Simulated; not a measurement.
# Cs2NaCrF6, r2SCAN: a self-consistent calculation at fixed positions

Program: an electronic-structure code (development build), plane waves with its own PAW datasets. The cell is a known structure type with other elements put in, at an estimated volume. It was generated, and needn't be a real material.

## Input

Lengths are in Å, energies in eV and positions fractional. Keys for the starting density, mixing and convergence are left out.

```yaml
crystal:
  lattice:
    - [0.0, 4.320857, 4.320857]
    - [4.320857, 0.0, 4.320857]
    - [4.320857, 4.320857, 0.0]
  atoms:
    - { symbol: Cs, position: [0.25, 0.25, 0.25] }
    - { symbol: Cs, position: [0.75, 0.75, 0.75] }
    - { symbol: Na, position: [0.5, 0.5, 0.5] }
    - { symbol: Cr, position: [0.0, 0.0, 0.0] }
    - { symbol: F, position: [0.77, 0.23, 0.23] }
    - { symbol: F, position: [0.23, 0.77, 0.23] }
    - { symbol: F, position: [0.23, 0.77, 0.77] }
    - { symbol: F, position: [0.77, 0.23, 0.77] }
    - { symbol: F, position: [0.23, 0.23, 0.77] }
    - { symbol: F, position: [0.77, 0.77, 0.23] }
kpoints:
  mp_grid: { grid: [4, 4, 4], shift: [0.0, 0.0, 0.0] }
magnetization:
  spin_polarized: false
scf:
  occupations: { method: gaussian, width: 0.2683 }
  lower_state_search: "off"
hamiltonian:
  pseudopotentials: { kind: paw }
  xc: r2scan
basis:
  ecutwfc: 500
```

## Result

- Free energy: -21112.7057 eV per cell, -2111.2706 eV per atom (its zero depends on the PAW datasets)
- Energy extrapolated to zero smearing: -21112.4800 eV per cell
- Valence electrons: 83
- k-points at the start of the run: 8
- Spin: not polarised

Electrons near each atom are the smooth valence density's integral over a sphere (radii in Å: Cs 1.40, Na 1.40, Cr 1.40, F 0.96). The spheres may overlap, only waves up to 11 Å⁻¹ are summed, and the values aren't ionic charges.

| Atom | Electrons |
|---|---|
| Cs 1 | 6.72 |
| Cs 2 | 6.72 |
| Na 3 | 8.34 |
| Cr 4 | 13.67 |
| F 5 | 6.73 |
| F 6 | 6.73 |
| F 7 | 6.73 |
| F 8 | 6.73 |
| F 9 | 6.73 |
| F 10 | 6.73 |

Long-wave Fourier components of the smooth valence density, as the integral over the cell of the density times exp(-iG·r), in electrons:

| h k l | d, Å | Re | Im |
|---|---|---|---|
| 0 0 1 | 4.989 | 8.70 | 0.00 |
| 0 1 0 | 4.989 | 8.70 | 0.00 |
| 1 0 0 | 4.989 | 8.70 | 0.00 |
| 1 1 1 | 4.989 | 8.70 | 0.00 |
| 0 1 1 | 4.321 | 21.3 | 0.00 |
| 1 0 1 | 4.321 | 21.3 | 0.00 |
| 1 1 0 | 4.321 | 21.3 | 0.00 |
| 0 1 -1 | 3.055 | 11.7 | 0.00 |
| 1 0 -1 | 3.055 | 11.7 | 0.00 |
| 1 1 2 | 3.055 | 11.7 | 0.00 |
| 1 2 1 | 3.055 | 11.7 | 0.00 |
| 1 -1 0 | 3.055 | 11.7 | 0.00 |
| 2 1 1 | 3.055 | 11.7 | 0.00 |
| 1 1 -1 | 2.606 | 0.89 | 0.00 |

This state isn't known to be the ground state. Spin polarisation was switched off, and a magnetic state may lie much lower.
